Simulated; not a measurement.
# O7SrAl2B2, PBE: a self-consistent calculation at fixed positions

Program: an electronic-structure code (development build), plane waves with its own PAW datasets. The cell is strained, with displaced atoms. It was generated, and needn't be a real material.

## Input

Lengths are in Å, energies in eV and positions fractional. Keys for the starting density, mixing and convergence are left out.

```yaml
crystal:
  lattice:
    - [2.530832, 4.386791, -0.008028]
    - [-2.52275, 4.382125, 0.001205]
    - [-0.017715, -2.929378, 8.202394]
  atoms:
    - { symbol: O, position: [0.476139, 0.505696, 0.490848] }
    - { symbol: O, position: [0.30549, 0.970235, 0.805264] }
    - { symbol: O, position: [0.528824, 0.327119, 0.804573] }
    - { symbol: O, position: [0.954983, 0.498237, 0.799682] }
    - { symbol: O, position: [0.491518, 0.040958, 0.213893] }
    - { symbol: O, position: [0.041273, 0.687537, 0.197877] }
    - { symbol: O, position: [0.668614, 0.513493, 0.209429] }
    - { symbol: Sr, position: [0.98833, 0.01278, 0.997446] }
    - { symbol: Al, position: [0.580528, 0.562725, 0.711551] }
    - { symbol: Al, position: [0.431005, 0.424948, 0.298525] }
    - { symbol: B, position: [0.710215, 0.762883, 0.211837] }
    - { symbol: B, position: [0.265582, 0.240663, 0.794416] }
kpoints:
  mp_grid: { grid: [4, 4, 3], shift: [0.0, 0.0, 0.0] }
magnetization:
  spin_polarized: false
scf:
  occupations: { method: fermi_dirac }
  lower_state_search: "off"
hamiltonian:
  pseudopotentials: { kind: paw }
  xc: pbe
basis:
  ecutwfc: 420
```

## Result

- Free energy: -8918.0353 eV per cell, -743.1696 eV per atom (its zero depends on the PAW datasets)
- Energy extrapolated to zero smearing: -8918.0353 eV per cell
- Valence electrons: 64
- k-points at the start of the run: 26
- Spin: not polarised

Electrons near each atom are the smooth valence density's integral over a sphere (radii in Å: O 0.95, Sr 1.40, Al 1.40, B 1.15). The spheres may overlap, only waves up to 11 Å⁻¹ are summed, and the values aren't ionic charges.

| Atom | Electrons |
|---|---|
| O 1 | 5.86 |
| O 2 | 5.95 |
| O 3 | 5.80 |
| O 4 | 5.89 |
| O 5 | 6.03 |
| O 6 | 5.78 |
| O 7 | 5.90 |
| Sr 8 | 7.99 |
| Al 9 | 3.88 |
| Al 10 | 4.48 |
| B 11 | 5.18 |
| B 12 | 4.67 |

Long-wave Fourier components of the smooth valence density, as its integral over the cell times exp(-iG·r), in electrons:

| h k l | d, Å | Re | Im |
|---|---|---|---|
| 0 0 1 | 8.200 | 13.2 | -0.62 |
| 1 1 -1 | 4.318 | -6.98 | -1.78 |
| 1 0 0 | 4.311 | -6.19 | 0.16 |
| 0 1 0 | 4.309 | -5.69 | -0.13 |
| 1 0 -1 | 4.133 | 3.55 | -0.73 |
| 1 1 0 | 4.128 | 3.32 | -0.70 |
| 0 1 -1 | 4.119 | 0.88 | -0.47 |
| 0 0 2 | 4.100 | -19.0 | 2.74 |
| 1 1 -2 | 3.573 | 15.5 | 0.87 |
| 0 1 1 | 3.569 | 18.7 | -0.62 |
| 1 0 1 | 3.562 | 16.8 | 2.50 |
| 1 0 -2 | 3.279 | 1.06 | 0.13 |
| 1 1 1 | 3.271 | 2.03 | -0.01 |
| 0 1 -2 | 3.265 | -1.65 | -0.17 |

This state isn't known to be the ground state.
